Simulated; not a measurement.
# In4Pd4, PBE: a self-consistent calculation at fixed positions

Program: an electronic-structure code (development build), plane waves with its own PAW datasets. The cell is a known structure type with other elements put in, at an estimated volume. It was generated, and needn't be a real material.

## Input

Lengths are in Å, energies in eV and positions fractional. Keys for the starting density, mixing and convergence are left out.

```yaml
crystal:
  lattice:
    - [5.01884289, 0.0, 0.0]
    - [0.0, 4.0920647, 0.0]
    - [0.0, 0.0, 7.60861133]
  atoms:
    - { symbol: In, position: [0.25, 0.5, 0.18132] }
    - { symbol: In, position: [0.75, 0.5, 0.81868] }
    - { symbol: Pd, position: [0.25, 0.0, 0.41838] }
    - { symbol: Pd, position: [0.75, 0.0, 0.58162] }
    - { symbol: In, position: [0.25, 0.0, 0.75927] }
    - { symbol: In, position: [0.75, 0.0, 0.24073] }
    - { symbol: Pd, position: [0.0, 0.5, 0.5] }
    - { symbol: Pd, position: [0.5, 0.5, 0.5] }
kpoints:
  mp_grid: { grid: [4, 5, 3], shift: [0.5, 0.5, 0.5] }
magnetization:
  spin_polarized: false
scf:
  occupations: { method: fermi_dirac, width: 0.0548 }
  lower_state_search: "off"
hamiltonian:
  pseudopotentials: { kind: paw }
  xc: pbe
basis:
  ecutwfc: 420
```

## Result

- Free energy: -50281.6636 eV per cell, -6285.2079 eV per atom (its zero depends on the PAW datasets)
- Energy extrapolated to zero smearing: -50281.6412 eV per cell
- Valence electrons: 124
- k-points at the start of the run: 12
- Spin: not polarised

Electrons near each atom are the smooth valence density's integral over a sphere (radii in Å: In 1.40, Pd 1.40). The spheres may overlap, only waves up to 11 Å⁻¹ are summed, and the values aren't ionic charges.

| Atom | Electrons |
|---|---|
| In 1 | 11.49 |
| In 2 | 11.49 |
| Pd 3 | 17.85 |
| Pd 4 | 17.85 |
| In 5 | 11.47 |
| In 6 | 11.47 |
| Pd 7 | 17.89 |
| Pd 8 | 17.89 |

Long-wave Fourier components of the smooth valence density, as its integral over the cell times exp(-iG·r), in electrons:

| h k l | d, Å | Re | Im |
|---|---|---|---|
| 0 0 1 | 7.609 | -51.4 | 0.00 |
| 1 0 1 | 4.189 | -12.3 | 0.00 |
| 1 0 -1 | 4.189 | 12.3 | 0.00 |
| 0 0 2 | 3.804 | 11.8 | 0.00 |
| 0 1 1 | 3.604 | -2.83 | 0.00 |
| 0 1 -1 | 3.604 | -2.83 | 0.00 |
| 1 0 2 | 3.032 | 10.3 | 0.00 |
| 1 0 -2 | 3.032 | -10.3 | 0.00 |
| 1 1 1 | 2.927 | 16.9 | 0.00 |
| 1 1 -1 | 2.927 | -16.9 | 0.00 |
| 1 -1 1 | 2.927 | 16.9 | 0.00 |
| 1 -1 -1 | 2.927 | -16.9 | 0.00 |
| 0 1 2 | 2.786 | -15.4 | 0.00 |
| 0 1 -2 | 2.786 | -15.4 | 0.00 |

This state isn't known to be the ground state.
